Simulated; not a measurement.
# Ru2Nb2O6, r2SCAN: a self-consistent calculation at fixed positions

Program: an electronic-structure code (development build), plane waves with its own PAW datasets. The cell is a known structure type with other elements put in, at an estimated volume. It was generated, and needn't be a real material.

## Input

Lengths are in Å, energies in eV and positions fractional. Keys for the starting density, mixing and convergence are left out.

```yaml
crystal:
  lattice:
    - [0.0, 5.124508, 0.0]
    - [5.124508, 0.0, 0.0]
    - [2.562254, 2.562254, -3.627589]
  atoms:
    - { symbol: Ru, position: [0.75, 0.25, 0.5] }
    - { symbol: Ru, position: [0.25, 0.75, 0.5] }
    - { symbol: Nb, position: [0.0, 0.0, 0.0] }
    - { symbol: Nb, position: [0.5, 0.5, 0.0] }
    - { symbol: O, position: [0.735, 0.235, 0.0] }
    - { symbol: O, position: [0.235, 0.265, 0.0] }
    - { symbol: O, position: [0.265, 0.765, 0.0] }
    - { symbol: O, position: [0.765, 0.735, 0.0] }
    - { symbol: O, position: [0.25, 0.25, 0.5] }
    - { symbol: O, position: [0.75, 0.75, 0.5] }
kpoints:
  mp_grid: { grid: [4, 4, 5], shift: [0.5, 0.5, 0.5] }
magnetization:
  spin_polarized: false
scf:
  occupations: { method: fermi_dirac }
  lower_state_search: "off"
hamiltonian:
  pseudopotentials: { kind: paw }
  xc: r2scan
basis:
  ecutwfc: 500
```

## Result

- Free energy: -24309.5536 eV per cell, -2430.9554 eV per atom (its zero depends on the PAW datasets)
- Energy extrapolated to zero smearing: -24309.3683 eV per cell
- Valence electrons: 94
- k-points at the start of the run: 26
- Spin: not polarised

Electrons near each atom are the smooth valence density's integral over a sphere (radii in Å: Ru 1.40, Nb 1.40, O 0.95). The spheres may overlap, only waves up to 11 Å⁻¹ are summed, and the values aren't ionic charges.

| Atom | Electrons |
|---|---|
| Ru 1 | 14.81 |
| Ru 2 | 14.81 |
| Nb 3 | 14.08 |
| Nb 4 | 14.08 |
| O 5 | 6.04 |
| O 6 | 6.04 |
| O 7 | 6.04 |
| O 8 | 6.04 |
| O 9 | 6.03 |
| O 10 | 6.03 |

Long-wave Fourier components of the smooth valence density, as its integral over the cell times exp(-iG·r), in electrons:

| h k l | d, Å | Re | Im |
|---|---|---|---|
| 0 0 1 | 3.628 | 3.49 | 0.00 |
| 1 1 1 | 3.624 | 3.31 | 0.00 |
| 1 -1 0 | 3.624 | 3.31 | 0.00 |
| 1 1 0 | 2.564 | 19.6 | 0.00 |
| 1 1 2 | 2.564 | 19.6 | 0.00 |
| 1 -1 1 | 2.564 | 19.6 | 0.00 |
| 1 -1 -1 | 2.564 | 19.6 | 0.00 |
| 0 2 1 | 2.562 | 20.0 | 0.00 |
| 2 0 1 | 2.562 | 20.0 | 0.00 |
| 1 2 1 | 2.185 | 2.56 | 0.00 |
| 1 2 2 | 2.185 | 2.56 | 0.00 |
| 1 -2 0 | 2.185 | -2.56 | 0.00 |
| 1 -2 -1 | 2.185 | -2.56 | 0.00 |
| 2 1 1 | 2.185 | -2.56 | 0.00 |

This state isn't known to be the ground state.
